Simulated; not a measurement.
# Pb2I4, HSE06: a self-consistent calculation at fixed positions

Program: an electronic-structure code (development build), plane waves with its own PAW datasets. The cell is a known structure type with other elements put in, at an estimated volume. It was generated, and needn't be a real material.

## Input

Lengths are in Å, energies in eV and positions fractional. Keys for the starting density, mixing and convergence are left out.

```yaml
crystal:
  lattice:
    - [4.413199, 0.0, 0.0]
    - [0.0, 4.413199, 0.0]
    - [0.0, 0.0, 12.519426]
  atoms:
    - { symbol: Pb, position: [0.0, 0.0, 0.0] }
    - { symbol: Pb, position: [0.5, 0.5, 0.5] }
    - { symbol: I, position: [0.0, 0.5, 0.136] }
    - { symbol: I, position: [0.0, 0.5, 0.636] }
    - { symbol: I, position: [0.5, 0.0, 0.364] }
    - { symbol: I, position: [0.5, 0.0, 0.864] }
kpoints:
  mp_grid: { grid: [3, 3, 1], shift: [0, 0, 0] }
magnetization:
  spin_polarized: false
scf:
  occupations: { method: fermi_dirac }
hamiltonian:
  pseudopotentials: { kind: paw }
  xc: hse06
basis:
  ecutwfc: 420
```

## Result

The hybrid ran on the mesh above. Its free energy and density were then corrected to a 4×4×2 mesh, by adding the change that a PBE run showed between the two meshes.

- Free energy: -53890.7874 eV per cell, -8981.7979 eV per atom (its zero depends on the PAW datasets)
- Valence electrons: 96
- k-points at the start of the run: 3
- Spin: not polarised

Electrons near each atom are the smooth valence density's integral over a sphere (radii in Å: Pb 1.40, I 1.40). The spheres may overlap, only waves up to 11 Å⁻¹ are summed, and the values aren't ionic charges.

| Atom | Electrons |
|---|---|
| Pb 1 | 12.14 |
| Pb 2 | 12.14 |
| I 3 | 15.21 |
| I 4 | 15.21 |
| I 5 | 15.21 |
| I 6 | 15.21 |

Long-wave Fourier components of the smooth valence density, as its integral over the cell times exp(-iG·r), in electrons:

| h k l | d, Å | Re | Im |
|---|---|---|---|
| 0 0 2 | 6.260 | 15.2 | 0.00 |
| 0 1 1 | 4.162 | 19.3 | 0.00 |
| 0 1 -1 | 4.162 | 19.3 | 0.00 |
| 1 0 1 | 4.162 | 19.3 | 0.00 |
| 1 0 -1 | 4.162 | 19.3 | 0.00 |
| 0 1 2 | 3.607 | 0.00 | 46.4 |
| 0 1 -2 | 3.607 | 0.00 | -46.4 |
| 1 0 2 | 3.607 | 0.00 | -46.4 |
| 1 0 -2 | 3.607 | 0.00 | 46.4 |
| 0 0 4 | 3.130 | -24.8 | 0.00 |
| 1 1 0 | 3.121 | -26.2 | 0.00 |
| 1 -1 0 | 3.121 | -26.2 | 0.00 |
| 0 1 3 | 3.032 | 15.2 | 0.00 |
| 0 1 -3 | 3.032 | 15.2 | 0.00 |

This state isn't known to be the ground state.
